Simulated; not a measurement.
# F12Ti2Ag2, PBE: a self-consistent calculation at fixed positions

Program: an electronic-structure code (development build), plane waves with its own PAW datasets. The cell is strained, with displaced atoms. It was generated, and needn't be a real material.

## Input

Lengths are in Å, energies in eV and positions fractional. Keys for the starting density, mixing and convergence are left out.

```yaml
crystal:
  lattice:
    - [7.818409, 4.513028, -2.9e-05]
    - [-2.447306, 4.513046, -3.8e-05]
    - [-0.125109, -2.981333, 4.792128]
  atoms:
    - { symbol: F, position: [0.293092, 0.118573, 0.710532] }
    - { symbol: F, position: [0.802025, 0.665307, 0.760378] }
    - { symbol: F, position: [0.19563, 0.356771, 0.267932] }
    - { symbol: F, position: [0.720762, 0.841302, 0.306842] }
    - { symbol: Ti, position: [0.255035, 0.729557, 0.471332] }
    - { symbol: Ti, position: [0.749028, 0.240631, 0.493185] }
    - { symbol: F, position: [0.112991, 0.708917, 0.682946] }
    - { symbol: F, position: [0.64726, 0.22949, 0.785015] }
    - { symbol: F, position: [0.35449, 0.7506, 0.24704] }
    - { symbol: F, position: [0.870009, 0.247855, 0.260526] }
    - { symbol: F, position: [0.426872, 0.691507, 0.701466] }
    - { symbol: F, position: [0.931373, 0.173095, 0.729274] }
    - { symbol: F, position: [0.069786, 0.808262, 0.241195] }
    - { symbol: F, position: [0.577247, 0.317689, 0.290919] }
    - { symbol: Ag, position: [0.014773, 0.003692, 0.001969] }
    - { symbol: Ag, position: [0.506088, 0.503863, 0.995276] }
kpoints:
  mp_grid: { grid: [2, 4, 4], shift: [0.0, 0.5, 0.5] }
magnetization:
  spin_polarized: false
scf:
  occupations: { method: fermi_dirac }
  lower_state_search: "off"
hamiltonian:
  pseudopotentials: { kind: paw }
  xc: pbe
basis:
  ecutwfc: 420
```

## Result

- Free energy: -29886.4199 eV per cell, -1867.9012 eV per atom (its zero depends on the PAW datasets)
- Energy extrapolated to zero smearing: -29886.2726 eV per cell
- Valence electrons: 146
- k-points at the start of the run: 16
- Spin: not polarised

Electrons near each atom are the smooth valence density's integral over a sphere (radii in Å: F 0.96, Ti 1.40, Ag 1.40). The spheres may overlap, only waves up to 11 Å⁻¹ are summed, and the values aren't ionic charges.

| Atom | Electrons |
|---|---|
| F 1 | 6.73 |
| F 2 | 6.67 |
| F 3 | 6.80 |
| F 4 | 6.71 |
| Ti 5 | 13.05 |
| Ti 6 | 11.98 |
| F 7 | 6.68 |
| F 8 | 6.66 |
| F 9 | 6.74 |
| F 10 | 6.68 |
| F 11 | 6.74 |
| F 12 | 6.70 |
| F 13 | 6.72 |
| F 14 | 6.73 |
| Ag 15 | 18.07 |
| Ag 16 | 17.86 |

Long-wave Fourier components of the smooth valence density, as the integral over the cell of the density times exp(-iG·r), in electrons:

| h k l | d, Å | Re | Im |
|---|---|---|---|
| 1 0 0 | 8.596 | 2.76 | -0.08 |
| 1 0 -1 | 4.862 | 3.26 | 2.56 |
| 0 0 1 | 4.792 | 3.45 | -2.19 |
| 0 1 0 | 4.543 | -0.12 | 1.86 |
| 0 1 -1 | 4.506 | -0.42 | -4.07 |
| 1 1 -1 | 4.299 | 5.67 | -0.17 |
| 2 0 0 | 4.298 | 3.92 | -2.79 |
| 1 -1 0 | 4.230 | 6.38 | 1.32 |
| 1 1 0 | 3.832 | 57.1 | 0.61 |
| 2 0 -1 | 3.831 | 53.2 | -7.19 |
| 1 -1 1 | 3.741 | 52.7 | -3.35 |
| 1 0 1 | 3.731 | -2.12 | 0.43 |
| 2 1 -1 | 3.409 | 3.01 | -0.41 |
| 2 -1 0 | 3.326 | 1.91 | 1.45 |

This state isn't known to be the ground state.
